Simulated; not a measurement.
# Y2F2Be2P2, PBE: a self-consistent calculation at fixed positions

Program: an electronic-structure code (development build), plane waves with its own PAW datasets. The cell is a known structure type with other elements put in, at an estimated volume. It was generated, and needn't be a real material.

## Input

Lengths are in Å, energies in eV and positions fractional. Keys for the starting density, mixing and convergence are left out.

```yaml
crystal:
  lattice:
    - [3.82935, 0.0, 0.0]
    - [0.0, 3.82935, 0.0]
    - [0.0, 0.0, 8.559443]
  atoms:
    - { symbol: "Y", position: [0.25, 0.25, 0.3424] }
    - { symbol: "Y", position: [0.75, 0.75, 0.6576] }
    - { symbol: F, position: [0.25, 0.75, 0.5] }
    - { symbol: F, position: [0.75, 0.25, 0.5] }
    - { symbol: Be, position: [0.25, 0.75, 0.0] }
    - { symbol: Be, position: [0.75, 0.25, 0.0] }
    - { symbol: P, position: [0.75, 0.75, 0.1642] }
    - { symbol: P, position: [0.25, 0.25, 0.8358] }
kpoints:
  mp_grid: { grid: [5, 5, 2], shift: [0.5, 0.5, 0.5] }
magnetization:
  spin_polarized: false
scf:
  occupations: { method: fermi_dirac }
  lower_state_search: "off"
hamiltonian:
  pseudopotentials: { kind: paw }
  xc: pbe
basis:
  ecutwfc: 420
```

## Result

- Free energy: -11018.1836 eV per cell, -1377.2730 eV per atom (its zero depends on the PAW datasets)
- Energy extrapolated to zero smearing: -11018.1142 eV per cell
- Valence electrons: 50
- k-points at the start of the run: 6
- Spin: not polarised

Electrons near each atom are the smooth valence density's integral over a sphere (radii in Å: Y 1.40, F 0.96, Be 1.31, P 1.39). The spheres may overlap, only waves up to 11 Å⁻¹ are summed, and the values aren't ionic charges.

| Atom | Electrons |
|---|---|
| Y 1 | 8.87 |
| Y 2 | 8.87 |
| F 3 | 6.77 |
| F 4 | 6.77 |
| Be 5 | 1.74 |
| Be 6 | 1.74 |
| P 7 | 4.57 |
| P 8 | 4.57 |

Long-wave Fourier components of the smooth valence density, as its integral over the cell times exp(-iG·r), in electrons:

| h k l | d, Å | Re | Im |
|---|---|---|---|
| 0 0 1 | 8.559 | -16.2 | 0.00 |
| 0 0 2 | 4.280 | 5.54 | 0.00 |
| 0 1 1 | 3.495 | -6.10 | 0.00 |
| 0 1 -1 | 3.495 | 6.10 | 0.00 |
| 1 0 1 | 3.495 | -6.10 | 0.00 |
| 1 0 -1 | 3.495 | 6.10 | 0.00 |
| 0 1 2 | 2.854 | 11.8 | 0.00 |
| 0 1 -2 | 2.854 | -11.8 | 0.00 |
| 1 0 2 | 2.854 | 11.8 | 0.00 |
| 1 0 -2 | 2.854 | -11.8 | 0.00 |
| 0 0 3 | 2.853 | -3.17 | 0.00 |
| 1 1 0 | 2.708 | -1.06 | 0.00 |
| 1 -1 0 | 2.708 | 1.06 | 0.00 |
| 1 1 1 | 2.582 | -5.87 | 0.00 |

This state isn't known to be the ground state.
